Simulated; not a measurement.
# Cl4Au4Al2, RPBE: a self-consistent calculation at fixed positions

Program: an electronic-structure code (development build), plane waves with its own PAW datasets. The cell is a known structure type with other elements put in, at an estimated volume. It was generated, and needn't be a real material.

## Input

Lengths are in Å, energies in eV and positions fractional. Keys for the starting density, mixing and convergence are left out.

```yaml
crystal:
  lattice:
    - [-5.211239, 0.0, 3.024165]
    - [5.211239, 0.0, 3.024165]
    - [0.0, 7.797168, 3.024165]
  atoms:
    - { symbol: Cl, position: [0.30638, 0.6416, 0.09872] }
    - { symbol: Cl, position: [0.74032, 0.4051, 0.90128] }
    - { symbol: Cl, position: [0.3916, 0.55638, 0.59872] }
    - { symbol: Cl, position: [0.1551, 0.99032, 0.40128] }
    - { symbol: Au, position: [0.74642, 0.069, 0.24458] }
    - { symbol: Au, position: [0.31358, 0.991, 0.75542] }
    - { symbol: Au, position: [0.819, 0.99642, 0.74458] }
    - { symbol: Au, position: [0.741, 0.56358, 0.25542] }
    - { symbol: Al, position: [0.0, 0.0, 0.0] }
    - { symbol: Al, position: [0.75, 0.25, 0.5] }
kpoints:
  mp_grid: { grid: [4, 4, 3], shift: [0.0, 0.0, 0.0] }
magnetization:
  spin_polarized: false
scf:
  occupations: { method: gaussian, width: 0.0309 }
  lower_state_search: "off"
hamiltonian:
  pseudopotentials: { kind: paw }
  xc: rpbe
basis:
  ecutwfc: 420
```

## Result

- Free energy: -58067.6421 eV per cell, -5806.7642 eV per atom (its zero depends on the PAW datasets)
- Energy extrapolated to zero smearing: -58067.6399 eV per cell
- Valence electrons: 110
- k-points at the start of the run: 17
- Spin: not polarised

Electrons near each atom are the smooth valence density's integral over a sphere (radii in Å: Cl 1.28, Au 1.40, Al 1.40). The spheres may overlap, only waves up to 11 Å⁻¹ are summed, and the values aren't ionic charges.

| Atom | Electrons |
|---|---|
| Cl 1 | 6.07 |
| Cl 2 | 6.07 |
| Cl 3 | 6.07 |
| Cl 4 | 6.07 |
| Au 5 | 17.68 |
| Au 6 | 17.68 |
| Au 7 | 17.68 |
| Au 8 | 17.68 |
| Al 9 | 1.93 |
| Al 10 | 1.93 |

Long-wave Fourier components of the smooth valence density, as its integral over the cell times exp(-iG·r), in electrons:

| h k l | d, Å | Re | Im |
|---|---|---|---|
| 0 1 0 | 4.960 | 24.9 | 2.71 |
| 0 1 1 | 4.960 | -2.70 | 24.9 |
| 1 0 0 | 4.960 | -2.71 | 24.9 |
| 1 0 1 | 4.960 | 24.9 | 2.70 |
| 1 -1 1 | 4.333 | -7.05 | 0.00 |
| 1 -1 -1 | 4.333 | -7.05 | 0.00 |
| 0 0 2 | 3.899 | -48.3 | 0.00 |
| 0 1 2 | 3.687 | -22.0 | 5.24 |
| 0 1 -1 | 3.687 | -5.23 | -22.0 |
| 1 0 2 | 3.687 | -5.24 | -22.0 |
| 1 0 -1 | 3.687 | -22.0 | 5.23 |
| 1 -1 2 | 3.122 | 15.1 | 0.00 |
| 1 -1 -2 | 3.122 | -15.1 | 0.00 |
| 1 -2 0 | 2.958 | -10.3 | 9.17 |

This state isn't known to be the ground state.
